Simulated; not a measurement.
# Mn4O4Ca2Si4, PBE +U: a self-consistent calculation at fixed positions

Program: an electronic-structure code (development build), plane waves with its own PAW datasets. The cell is a known structure type with other elements put in, at an estimated volume. It was generated, and needn't be a real material.

## Input

Lengths are in Å, energies in eV and positions fractional. Keys for the starting density, mixing and convergence are left out.

```yaml
crystal:
  lattice:
    - [2.56582575, 4.44413869, 0.0]
    - [-5.1316515, 8.88827738, 0.0]
    - [0.0, 0.0, 7.59840943]
  atoms:
    - { symbol: Mn, position: [0.6667, 0.3333, 0.7] }
    - { symbol: Mn, position: [0.6667, 0.8333, 0.7] }
    - { symbol: Mn, position: [0.3333, 0.1667, 0.3] }
    - { symbol: Mn, position: [0.3333, 0.6667, 0.3] }
    - { symbol: O, position: [0.6667, 0.3333, 0.45] }
    - { symbol: O, position: [0.6667, 0.8333, 0.45] }
    - { symbol: O, position: [0.3333, 0.1667, 0.55] }
    - { symbol: O, position: [0.3333, 0.6667, 0.55] }
    - { symbol: Ca, position: [0.0, 0.0, 0.0] }
    - { symbol: Ca, position: [0.0, 0.5, 0.0] }
    - { symbol: Si, position: [0.6667, 0.3333, 0.25] }
    - { symbol: Si, position: [0.6667, 0.8333, 0.25] }
    - { symbol: Si, position: [0.3333, 0.1667, 0.75] }
    - { symbol: Si, position: [0.3333, 0.6667, 0.75] }
kpoints:
  mp_grid: { grid: [4, 2, 3], shift: [0.0, 0.5, 0.0] }
magnetization:
  spin_polarized: true
scf:
  occupations: { method: fermi_dirac }
hamiltonian:
  pseudopotentials: { kind: paw }
  xc: pbe
  hubbard:
    projectors: all-electron-ortho-atomic
    sites: [{ species: Mn, l: d, u_eff: 1.07 }]
basis:
  ecutwfc: 420
```

## Result

- Free energy: -24035.3629 eV per cell, -1716.8116 eV per atom (its zero depends on the PAW datasets)
- Energy extrapolated to zero smearing: -24035.2568 eV per cell
- Valence electrons: 120
- k-points at the start of the run: 12 (the crystal's symmetry wasn't imposed)
- Spin: collinear
- Total spin moment of the cell: about 17.3 μB

Electrons near each atom are the smooth valence density's integral over a sphere (radii in Å: Mn 1.40, O 0.95, Ca 1.40, Si 1.40). The spheres may overlap, only waves up to 11 Å⁻¹ are summed, and the values aren't ionic charges. The spin moments are the program's own, from other spheres that don't overlap.

| Atom | Electrons | Spin moment, μB |
|---|---|---|
| Mn 1 | 14.00 | 3.64 |
| Mn 2 | 14.00 | 3.64 |
| Mn 3 | 14.00 | 3.64 |
| Mn 4 | 14.00 | 3.64 |
| O 5 | 5.88 | 0.00 |
| O 6 | 5.88 | 0.00 |
| O 7 | 5.88 | 0.00 |
| O 8 | 5.88 | 0.00 |
| Ca 9 | 8.27 | -0.07 |
| Ca 10 | 8.27 | -0.07 |
| Si 11 | 4.50 | -0.01 |
| Si 12 | 4.50 | -0.01 |
| Si 13 | 4.50 | -0.01 |
| Si 14 | 4.50 | -0.01 |

Long-wave Fourier components of the smooth valence density, as its integral over the cell times exp(-iG·r), in electrons:

| h k l | d, Å | Re | Im |
|---|---|---|---|
| 0 0 1 | 7.598 | -21.5 | 0.00 |
| 0 2 0 | 4.444 | -25.4 | 0.00 |
| 1 0 0 | 4.444 | -25.4 | 0.00 |
| 1 2 0 | 4.444 | -25.4 | 0.00 |
| 0 2 1 | 3.836 | 3.13 | 0.00 |
| 0 2 -1 | 3.836 | 56.7 | 0.00 |
| 1 0 1 | 3.836 | 3.10 | 0.00 |
| 1 0 -1 | 3.836 | 56.6 | 0.00 |
| 1 2 1 | 3.836 | 56.6 | 0.00 |
| 1 2 -1 | 3.836 | 3.10 | 0.00 |
| 0 0 2 | 3.799 | -15.1 | 0.00 |
| 0 2 2 | 2.888 | 33.3 | 0.00 |
| 0 2 -2 | 2.888 | 10.3 | 0.00 |
| 1 0 2 | 2.888 | 33.3 | 0.00 |

This state isn't known to be the ground state.
